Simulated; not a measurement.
# Os2CdC2O6, a composed functional: a self-consistent calculation at fixed positions

Program: an electronic-structure code (development build), plane waves with its own PAW datasets. The cell is a known structure type with other elements put in, at an estimated volume. It was generated, and needn't be a real material.

## Input

Lengths are in Å, energies in eV and positions fractional. Keys for the starting density, mixing and convergence are left out.

```yaml
crystal:
  lattice:
    - [4.827483, 0.0, 0.0]
    - [-2.413742, 4.180725, 0.0]
    - [-2.413742, 1.393572, 5.341949]
  atoms:
    - { symbol: Os, position: [0.196, 0.804, 0.588] }
    - { symbol: Os, position: [0.804, 0.196, 0.412] }
    - { symbol: Cd, position: [0.0, 0.0, 0.0] }
    - { symbol: C, position: [0.41, 0.59, 0.23] }
    - { symbol: C, position: [0.59, 0.41, 0.77] }
    - { symbol: O, position: [0.703, 0.682, 0.23] }
    - { symbol: O, position: [0.318, 0.791, 0.23] }
    - { symbol: O, position: [0.209, 0.297, 0.23] }
    - { symbol: O, position: [0.297, 0.318, 0.77] }
    - { symbol: O, position: [0.682, 0.209, 0.77] }
    - { symbol: O, position: [0.791, 0.703, 0.77] }
kpoints:
  mp_grid: { grid: [5, 5, 4], shift: [0.5, 0.5, 0.5] }
magnetization:
  spin_polarized: false
scf:
  occupations: { method: fermi_dirac }
  lower_state_search: "off"
hamiltonian:
  pseudopotentials: { kind: paw }
  xc: { exchange: { rpw86: 0.76, rpbe: 0.24 }, correlation: pbe }
basis:
  ecutwfc: 420
```

## Result

- Free energy: -35104.6245 eV per cell, -3191.3295 eV per atom (its zero depends on the PAW datasets)
- Energy extrapolated to zero smearing: -35104.4895 eV per cell
- Valence electrons: 96
- k-points at the start of the run: 50
- Spin: not polarised

Electrons near each atom are the smooth valence density's integral over a sphere (radii in Å: Os 1.40, Cd 1.40, C 1.06, O 0.95). The spheres may overlap, only waves up to 11 Å⁻¹ are summed, and the values aren't ionic charges.

| Atom | Electrons |
|---|---|
| Os 1 | 14.51 |
| Os 2 | 14.51 |
| Cd 3 | 19.74 |
| C 4 | 6.43 |
| C 5 | 6.43 |
| O 6 | 6.09 |
| O 7 | 6.09 |
| O 8 | 6.09 |
| O 9 | 6.09 |
| O 10 | 6.09 |
| O 11 | 6.09 |

Long-wave Fourier components of the smooth valence density, as its integral over the cell times exp(-iG·r), in electrons:

| h k l | d, Å | Re | Im |
|---|---|---|---|
| 0 0 1 | 5.342 | -0.19 | 0.00 |
| 1 0 0 | 4.045 | 14.4 | 0.00 |
| 1 -1 -1 | 4.045 | 14.4 | 0.00 |
| 0 1 0 | 4.045 | 14.4 | 0.00 |
| 0 1 1 | 3.707 | 8.73 | 0.00 |
| 1 0 -1 | 3.707 | 8.73 | 0.00 |
| 1 -1 0 | 3.707 | 8.73 | 0.00 |
| 1 0 1 | 2.893 | 5.86 | 0.00 |
| 1 -1 -2 | 2.893 | 5.86 | 0.00 |
| 0 1 -1 | 2.893 | 5.86 | 0.00 |
| 0 0 2 | 2.671 | -7.54 | 0.00 |
| 0 1 2 | 2.544 | 35.4 | 0.00 |
| 1 0 -2 | 2.544 | 35.4 | 0.00 |
| 1 -1 1 | 2.544 | 35.4 | 0.00 |

This state isn't known to be the ground state.
